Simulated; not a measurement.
# F2O8Pb2, revPBE: a self-consistent calculation at fixed positions

Program: an electronic-structure code (development build), plane waves with its own PAW datasets. The cell is a known structure type with other elements put in, at an estimated volume. It was generated, and needn't be a real material.

## Input

Lengths are in Å, energies in eV and positions fractional. Keys for the starting density, mixing and convergence are left out.

```yaml
crystal:
  lattice:
    - [0.0, 5.336098, 0.0]
    - [5.336098, 0.0, 0.0]
    - [2.668049, 2.668049, -5.879409]
  atoms:
    - { symbol: F, position: [0.375, 0.125, 0.75] }
    - { symbol: F, position: [0.625, 0.875, 0.25] }
    - { symbol: O, position: [0.79, 0.61, 0.222] }
    - { symbol: O, position: [0.11, 0.988, 0.722] }
    - { symbol: O, position: [0.488, 0.168, 0.222] }
    - { symbol: O, position: [0.668, 0.29, 0.722] }
    - { symbol: O, position: [0.21, 0.39, 0.778] }
    - { symbol: O, position: [0.89, 0.012, 0.278] }
    - { symbol: O, position: [0.512, 0.832, 0.778] }
    - { symbol: O, position: [0.332, 0.71, 0.278] }
    - { symbol: Pb, position: [0.875, 0.625, 0.75] }
    - { symbol: Pb, position: [0.125, 0.375, 0.25] }
kpoints:
  mp_grid: { grid: [4, 4, 3], shift: [0.0, 0.0, 0.5] }
magnetization:
  spin_polarized: false
scf:
  occupations: { method: fermi_dirac }
  lower_state_search: "off"
hamiltonian:
  pseudopotentials: { kind: paw }
  xc: revpbe
basis:
  ecutwfc: 420
```

## Result

- Free energy: -29966.3324 eV per cell, -2497.1944 eV per atom (its zero depends on the PAW datasets)
- Energy extrapolated to zero smearing: -29966.1153 eV per cell
- Valence electrons: 90
- k-points at the start of the run: 26
- Spin: not polarised

Electrons near each atom are the smooth valence density's integral over a sphere (radii in Å: F 0.96, O 0.95, Pb 1.40). The spheres may overlap, only waves up to 11 Å⁻¹ are summed, and the values aren't ionic charges.

| Atom | Electrons |
|---|---|
| F 1 | 6.53 |
| F 2 | 6.53 |
| O 3 | 5.37 |
| O 4 | 5.37 |
| O 5 | 5.37 |
| O 6 | 5.37 |
| O 7 | 5.37 |
| O 8 | 5.37 |
| O 9 | 5.37 |
| O 10 | 5.37 |
| Pb 11 | 11.89 |
| Pb 12 | 11.89 |

Long-wave Fourier components of the smooth valence density, as its integral over the cell times exp(-iG·r), in electrons:

| h k l | d, Å | Re | Im |
|---|---|---|---|
| 0 1 0 | 4.859 | -0.97 | 0.00 |
| 0 1 1 | 4.859 | -0.97 | 0.00 |
| 1 0 0 | 4.859 | 0.97 | 0.00 |
| 1 0 1 | 4.859 | -0.97 | 0.00 |
| 1 1 0 | 3.175 | -22.2 | 0.00 |
| 1 1 2 | 3.175 | 22.2 | 0.00 |
| 1 -1 1 | 3.175 | 22.2 | 0.00 |
| 1 -1 -1 | 3.175 | -22.2 | 0.00 |
| 0 1 2 | 3.159 | -3.67 | 0.00 |
| 0 1 -1 | 3.159 | -3.67 | 0.00 |
| 1 0 2 | 3.159 | 3.67 | 0.00 |
| 1 0 -1 | 3.159 | -3.67 | 0.00 |
| 0 0 2 | 2.940 | -56.4 | 0.00 |
| 0 2 1 | 2.668 | 2.47 | 0.00 |

This state isn't known to be the ground state.
